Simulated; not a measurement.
# Nb2Cl6, PBE: a self-consistent calculation at fixed positions

Program: an electronic-structure code (development build), plane waves with its own PAW datasets. The cell is a known structure type with other elements put in, at an estimated volume. It was generated, and needn't be a real material.

## Input

Lengths are in Å, energies in eV and positions fractional. Keys for the starting density, mixing and convergence are left out.

```yaml
crystal:
  lattice:
    - [3.037042, 5.260306, 0.0]
    - [-3.037042, 5.260306, 0.0]
    - [-3.037042, 1.753432, 5.839688]
  atoms:
    - { symbol: Nb, position: [0.3333, 0.3334, 0.9999], spin: 1, spin_axis: [-0.17517, 0.61754, 0.76679] }
    - { symbol: Nb, position: [0.6667, 0.6666, 0.0001], spin: 1, spin_axis: [0.62239, 0.15707, -0.76679] }
    - { symbol: Cl, position: [0.078, 0.1773, 0.234] }
    - { symbol: Cl, position: [0.7447, 0.844, 0.234] }
    - { symbol: Cl, position: [0.4113, 0.5107, 0.234] }
    - { symbol: Cl, position: [0.922, 0.8227, 0.766] }
    - { symbol: Cl, position: [0.2553, 0.156, 0.766] }
    - { symbol: Cl, position: [0.5887, 0.4893, 0.766] }
kpoints:
  mp_grid: { grid: [4, 4, 3], shift: [0.0, 0.5, 0.0] }
magnetization:
  noncollinear: true
  spin_orbit: false
scf:
  occupations: { method: gaussian, width: 0.0452 }
hamiltonian:
  pseudopotentials: { kind: paw }
  xc: pbe
basis:
  ecutwfc: 420
```

## Result

- Free energy: -15590.5651 eV per cell, -1948.8206 eV per atom (its zero depends on the PAW datasets)
- Energy extrapolated to zero smearing: -15590.5606 eV per cell
- Valence electrons: 68
- k-points at the start of the run: 24
- Spin: spinor wavefunctions
- Total spin moment of the cell: about (1.1, 1.9, 0.0) μB

Electrons near each atom are the smooth valence density's integral over a sphere (radii in Å: Nb 1.40, Cl 1.28). The spheres may overlap, only waves up to 11 Å⁻¹ are summed, and the values aren't ionic charges. The spin moments are the program's own, under a smooth weight round each atom that overlaps its neighbours', so an atom can show some of a neighbour's spin and they needn't add up to the total.

| Atom | Electrons | Spin moment (x, y, z), μB |
|---|---|---|
| Nb 1 | 11.38 | 0.12, 0.66, 0.37 |
| Nb 2 | 11.38 | 0.51, 0.43, -0.37 |
| Cl 3 | 6.30 | 0.03, 0.05, 0.00 |
| Cl 4 | 6.30 | 0.03, 0.05, 0.00 |
| Cl 5 | 6.30 | 0.03, 0.05, 0.00 |
| Cl 6 | 6.30 | 0.03, 0.05, 0.00 |
| Cl 7 | 6.30 | 0.03, 0.05, 0.00 |
| Cl 8 | 6.30 | 0.03, 0.05, 0.00 |

Long-wave Fourier components of the smooth valence density, as the integral over the cell of the density times exp(-iG·r), in electrons:

| h k l | d, Å | Re | Im |
|---|---|---|---|
| 0 0 1 | 5.840 | 24.6 | 0.00 |
| 0 1 1 | 5.038 | -9.87 | 0.00 |
| 1 0 0 | 5.038 | -9.86 | 0.00 |
| 1 1 0 | 5.038 | -9.87 | 0.00 |
| 0 1 0 | 4.510 | -9.31 | 0.00 |
| 1 1 1 | 4.510 | -9.31 | 0.00 |
| 1 0 -1 | 4.510 | -9.31 | 0.00 |
| 0 1 2 | 3.366 | -7.48 | 0.00 |
| 1 0 1 | 3.366 | -7.47 | 0.00 |
| 1 1 -1 | 3.366 | -7.47 | 0.00 |
| 1 2 1 | 3.037 | 3.04 | 0.00 |
| 1 -1 -1 | 3.037 | 3.04 | 0.00 |
| 2 1 0 | 3.037 | 3.04 | 0.00 |
| 0 0 2 | 2.920 | -6.57 | 0.00 |

This state isn't known to be the ground state.
